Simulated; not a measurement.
# S4Li2Nb2, PBE0: a self-consistent calculation at fixed positions

Program: an electronic-structure code (development build), plane waves with its own PAW datasets. The cell is strained, with displaced atoms. It was generated, and needn't be a real material.

## Input

Lengths are in Å, energies in eV and positions fractional. Keys for the starting density, mixing and convergence are left out.

```yaml
crystal:
  lattice:
    - [1.692493, 2.942406, 0.006119]
    - [-1.728945, 2.963452, -0.033443]
    - [0.153211, -0.061093, 13.28792]
  atoms:
    - { symbol: S, position: [0.334873, 0.294261, 0.14248] }
    - { symbol: S, position: [0.701643, 0.618624, 0.630975] }
    - { symbol: S, position: [0.290787, 0.275052, 0.377196] }
    - { symbol: S, position: [0.685913, 0.617049, 0.89066] }
    - { symbol: Li, position: [0.02723, 0.061948, 0.006182] }
    - { symbol: Li, position: [0.983739, 0.006692, 0.495133] }
    - { symbol: Nb, position: [0.014935, 0.013628, 0.249242] }
    - { symbol: Nb, position: [0.05872, 0.030985, 0.751346] }
kpoints:
  mp_grid: { grid: [4, 4, 1], shift: [0, 0, 0] }
magnetization:
  spin_polarized: false
scf:
  occupations: { method: fermi_dirac }
hamiltonian:
  pseudopotentials: { kind: paw }
  xc: pbe0
basis:
  ecutwfc: 420
```

## Result

The hybrid ran on the mesh above. Its free energy and density were then corrected to a 6×6×2 mesh, by adding the change that a PBE run showed between the two meshes.

- Free energy: -13137.7909 eV per cell, -1642.2239 eV per atom (its zero depends on the PAW datasets)
- Valence electrons: 56
- k-points at the start of the run: 10
- Spin: not polarised

Electrons near each atom are the smooth valence density's integral over a sphere (radii in Å: S 1.32, Li 1.40, Nb 1.40). The spheres may overlap, only waves up to 11 Å⁻¹ are summed, and the values aren't ionic charges.

| Atom | Electrons |
|---|---|
| S 1 | 5.66 |
| S 2 | 5.50 |
| S 3 | 5.52 |
| S 4 | 5.40 |
| Li 5 | 2.88 |
| Li 6 | 2.80 |
| Nb 7 | 11.47 |
| Nb 8 | 11.16 |

Long-wave Fourier components of the smooth valence density, as the integral over the cell of the density times exp(-iG·r), in electrons:

| h k l | d, Å | Re | Im |
|---|---|---|---|
| 0 0 1 | 13.285 | 0.18 | -0.84 |
| 0 0 2 | 6.642 | -17.4 | 0.12 |
| 0 0 3 | 4.428 | 0.02 | 0.96 |
| 0 0 4 | 3.321 | 6.84 | 3.08 |
| 0 1 0 | 2.976 | 11.7 | -4.26 |
| 1 1 0 | 2.953 | 9.26 | -7.42 |
| 1 0 0 | 2.944 | 12.6 | -3.02 |
| 0 1 -1 | 2.919 | 4.84 | 1.83 |
| 0 1 1 | 2.889 | -5.51 | -2.27 |
| 1 1 -1 | 2.888 | -6.88 | -1.63 |
| 1 0 1 | 2.884 | -5.28 | -0.34 |
| 1 1 1 | 2.877 | 7.77 | -0.29 |
| 1 0 -1 | 2.865 | 4.16 | 0.34 |
| 0 1 -2 | 2.741 | -8.68 | 1.29 |

This state isn't known to be the ground state.
